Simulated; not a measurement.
# Na2Fe2F6, PBEsol: a self-consistent calculation at fixed positions

Program: an electronic-structure code (development build), plane waves with its own PAW datasets. The cell matches entry 4341415 of the Crystallography Open Database, at 1.005 times its volume per atom.

## Input

Lengths are in Å, energies in eV and positions fractional. Keys for the starting density, mixing and convergence are left out.

```yaml
crystal:
  lattice:
    - [3.142762, 0.0, 0.0]
    - [1.571381, -5.112519, 0.0]
    - [0.0, 0.0, -7.470688]
  atoms:
    - { symbol: Na, position: [0.7457, 0.5086, 0.75] }
    - { symbol: Na, position: [0.2543, 0.4914, 0.25] }
    - { symbol: Fe, position: [0.0, 0.0, 0.0] }
    - { symbol: Fe, position: [0.0, 0.0, 0.5] }
    - { symbol: F, position: [0.0842, 0.8316, 0.75] }
    - { symbol: F, position: [0.9158, 0.1684, 0.25] }
    - { symbol: F, position: [0.6278, 0.7444, 0.0563] }
    - { symbol: F, position: [0.3722, 0.2556, 0.5563] }
    - { symbol: F, position: [0.3722, 0.2556, 0.9437] }
    - { symbol: F, position: [0.6278, 0.7444, 0.4437] }
kpoints:
  mp_grid: { grid: [6, 4, 3], shift: [0.5, 0.5, 0.5] }
magnetization:
  spin_polarized: false
scf:
  occupations: { method: fermi_dirac, width: 0.1245 }
  lower_state_search: "off"
hamiltonian:
  pseudopotentials: { kind: paw }
  xc: pbesol
basis:
  ecutwfc: 420
```

## Result

- Free energy: -16654.0303 eV per cell, -1665.4030 eV per atom (its zero depends on the PAW datasets)
- Energy extrapolated to zero smearing: -16653.8277 eV per cell
- Valence electrons: 92
- k-points at the start of the run: 24
- Spin: not polarised

Electrons near each atom are the smooth valence density's integral over a sphere (radii in Å: Na 1.40, Fe 1.40, F 0.96). The spheres may overlap, only waves up to 11 Å⁻¹ are summed, and the values aren't ionic charges.

| Atom | Electrons |
|---|---|
| Na 1 | 8.32 |
| Na 2 | 8.32 |
| Fe 3 | 15.57 |
| Fe 4 | 15.57 |
| F 5 | 6.69 |
| F 6 | 6.69 |
| F 7 | 6.66 |
| F 8 | 6.66 |
| F 9 | 6.66 |
| F 10 | 6.66 |

Long-wave Fourier components of the smooth valence density, as its integral over the cell times exp(-iG·r), in electrons:

| h k l | d, Å | Re | Im |
|---|---|---|---|
| 0 1 0 | 5.112 | 17.6 | 0.00 |
| 0 1 1 | 4.219 | -3.05 | 0.00 |
| 0 1 -1 | 4.219 | 3.05 | 0.00 |
| 0 0 2 | 3.735 | 16.9 | 0.00 |
| 0 1 2 | 3.016 | 30.1 | 0.00 |
| 0 1 -2 | 3.016 | 30.1 | 0.00 |
| 1 0 0 | 3.004 | 16.6 | 0.00 |
| 1 1 0 | 3.004 | 16.6 | 0.00 |
| 1 0 1 | 2.787 | -2.40 | 0.00 |
| 1 0 -1 | 2.787 | 2.40 | 0.00 |
| 1 1 1 | 2.787 | 2.40 | 0.00 |
| 1 1 -1 | 2.787 | -2.40 | 0.00 |
| 0 2 0 | 2.556 | 8.04 | 0.00 |
| 0 2 1 | 2.419 | -7.20 | 0.00 |

This state isn't known to be the ground state.
